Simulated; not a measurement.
# I6PdRb2, a composed functional: a self-consistent calculation at fixed positions

Program: an electronic-structure code (development build), plane waves with its own PAW datasets. The cell is a slab in vacuum. It was generated, and needn't be a real material.

## Input

Lengths are in Å, energies in eV and positions fractional. Keys for the starting density, mixing and convergence are left out.

```yaml
crystal:
  lattice:
    - [8.052453, 0.0, 0.0]
    - [4.126486, -6.83303, 0.0]
    - [0.0, 0.0, 20.37309219]
  atoms:
    - { symbol: I, position: [0.018544, 0.481954, 0.55808678] }
    - { symbol: I, position: [0.345461, 0.294072, 0.41721698] }
    - { symbol: I, position: [0.334886, 0.876281, 0.41929298] }
    - { symbol: I, position: [0.03468, 0.96793, 0.56339854] }
    - { symbol: I, position: [0.473813, 0.012751, 0.55836266] }
    - { symbol: I, position: [0.850095, 0.308014, 0.41854164] }
    - { symbol: Pd, position: [0.146289, 0.185367, 0.49073467] }
    - { symbol: Rb, position: [0.501655, 0.495766, 0.58278302] }
    - { symbol: Rb, position: [0.832877, 0.818711, 0.41775332] }
kpoints:
  mp_grid: { grid: [3, 3, 1], shift: [0.0, 0.0, 0.0] }
magnetization:
  spin_polarized: false
scf:
  occupations: { method: fermi_dirac }
  lower_state_search: "off"
hamiltonian:
  pseudopotentials: { kind: paw }
  xc: { exchange: { slater: 0.81, rpbe: 0.19 }, correlation: lyp }
efield:
  axis: 3
  dipole_correction: true
  amplitude: 0.087
basis:
  ecutwfc: 420
```

## Result

- Free energy: -57146.1390 eV per cell, -6349.5710 eV per atom (its zero depends on the PAW datasets)
- Energy extrapolated to zero smearing: -57146.0968 eV per cell
- Valence electrons: 138
- k-points at the start of the run: 5
- Spin: not polarised

Electrons near each atom are the smooth valence density's integral over a sphere (radii in Å: I 1.40, Pd 1.40, Rb 1.40). The spheres may overlap, only waves up to 11 Å⁻¹ are summed, and the values aren't ionic charges.

| Atom | Electrons |
|---|---|
| I 1 | 15.15 |
| I 2 | 15.06 |
| I 3 | 15.10 |
| I 4 | 15.05 |
| I 5 | 15.08 |
| I 6 | 15.10 |
| Pd 7 | 17.56 |
| Rb 8 | 7.40 |
| Rb 9 | 7.41 |

Long-wave Fourier components of the smooth valence density, as its integral over the cell times exp(-iG·r), in electrons:

| h k l | d, Å | Re | Im |
|---|---|---|---|
| 0 0 1 | 20.373 | -124 | -7.26 |
| 0 0 2 | 10.187 | 85.9 | 10.3 |
| 1 1 0 | 6.982 | -17.9 | -25.5 |
| 1 0 0 | 6.893 | 13.9 | -27.5 |
| 0 1 0 | 6.833 | 18.4 | -26.6 |
| 0 0 3 | 6.791 | -37.2 | -7.17 |
| 1 1 1 | 6.605 | 12.5 | 24.1 |
| 1 1 -1 | 6.605 | 22.5 | 23.8 |
| 1 0 1 | 6.529 | -15.4 | 29.1 |
| 1 0 -1 | 6.529 | -12.5 | 22.3 |
| 0 1 1 | 6.478 | -24.0 | 24.5 |
| 0 1 -1 | 6.478 | -10.9 | 24.8 |
| 1 1 2 | 5.759 | -7.63 | -19.2 |
| 1 1 -2 | 5.759 | -24.8 | -20.1 |

This state isn't known to be the ground state.
